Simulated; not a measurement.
# P2LiZr, PBE: a self-consistent calculation at fixed positions

Program: an electronic-structure code (development build), plane waves with its own PAW datasets. The cell is a known structure type with other elements put in, then strained and with its atoms displaced. It was generated, and needn't be a real material.

## Input

Lengths are in Å, energies in eV and positions fractional. Keys for the starting density, mixing and convergence are left out.

```yaml
crystal:
  lattice:
    - [0.149832, 3.108958, 3.17893]
    - [3.228307, 0.01489, 3.313873]
    - [3.158575, 3.174168, 0.084622]
  atoms:
    - { symbol: P, position: [0.262436, 0.225931, 0.248093] }
    - { symbol: P, position: [0.758783, 0.715483, 0.770579] }
    - { symbol: Li, position: [0.020522, 0.002493, 0.996316] }
    - { symbol: Zr, position: [0.507209, 0.505938, 0.502662] }
kpoints:
  mp_grid: { grid: [5, 5, 5], shift: [0.5, 0.0, 0.0] }
magnetization:
  spin_polarized: false
scf:
  occupations: { method: fermi_dirac }
  lower_state_search: "off"
hamiltonian:
  pseudopotentials: { kind: paw }
  xc: pbe
basis:
  ecutwfc: 420
```

## Result

- Free energy: -5902.1558 eV per cell, -1475.5390 eV per atom (its zero depends on the PAW datasets)
- Energy extrapolated to zero smearing: -5902.1246 eV per cell
- Valence electrons: 25
- k-points at the start of the run: 63
- Spin: not polarised

Electrons near each atom are the smooth valence density's integral over a sphere (radii in Å: P 1.39, Li 1.40, Zr 1.40). The spheres may overlap, only waves up to 11 Å⁻¹ are summed, and the values aren't ionic charges.

| Atom | Electrons |
|---|---|
| P 1 | 4.60 |
| P 2 | 4.61 |
| Li 3 | 2.93 |
| Zr 4 | 10.15 |

Long-wave Fourier components of the smooth valence density, as its integral over the cell times exp(-iG·r), in electrons:

| h k l | d, Å | Re | Im |
|---|---|---|---|
| 1 1 1 | 3.734 | -5.39 | 0.47 |
| 0 1 0 | 3.708 | -5.40 | 0.22 |
| 0 0 1 | 3.603 | -4.72 | 0.14 |
| 1 0 0 | 3.504 | -5.00 | 0.06 |
| 1 1 0 | 3.198 | 4.12 | -1.35 |
| 1 0 1 | 3.133 | 4.12 | -0.07 |
| 0 1 1 | 3.112 | 4.13 | -0.86 |
| 1 2 1 | 2.312 | 7.26 | -0.40 |
| 0 1 -1 | 2.257 | 6.87 | 0.20 |
| 1 1 2 | 2.238 | 6.79 | -0.60 |
| 2 1 1 | 2.219 | 6.57 | -0.95 |
| 1 -1 0 | 2.179 | 6.38 | -0.49 |
| 1 0 -1 | 2.156 | 6.16 | -0.34 |
| 1 2 0 | 1.963 | -1.48 | 0.12 |

This state isn't known to be the ground state.
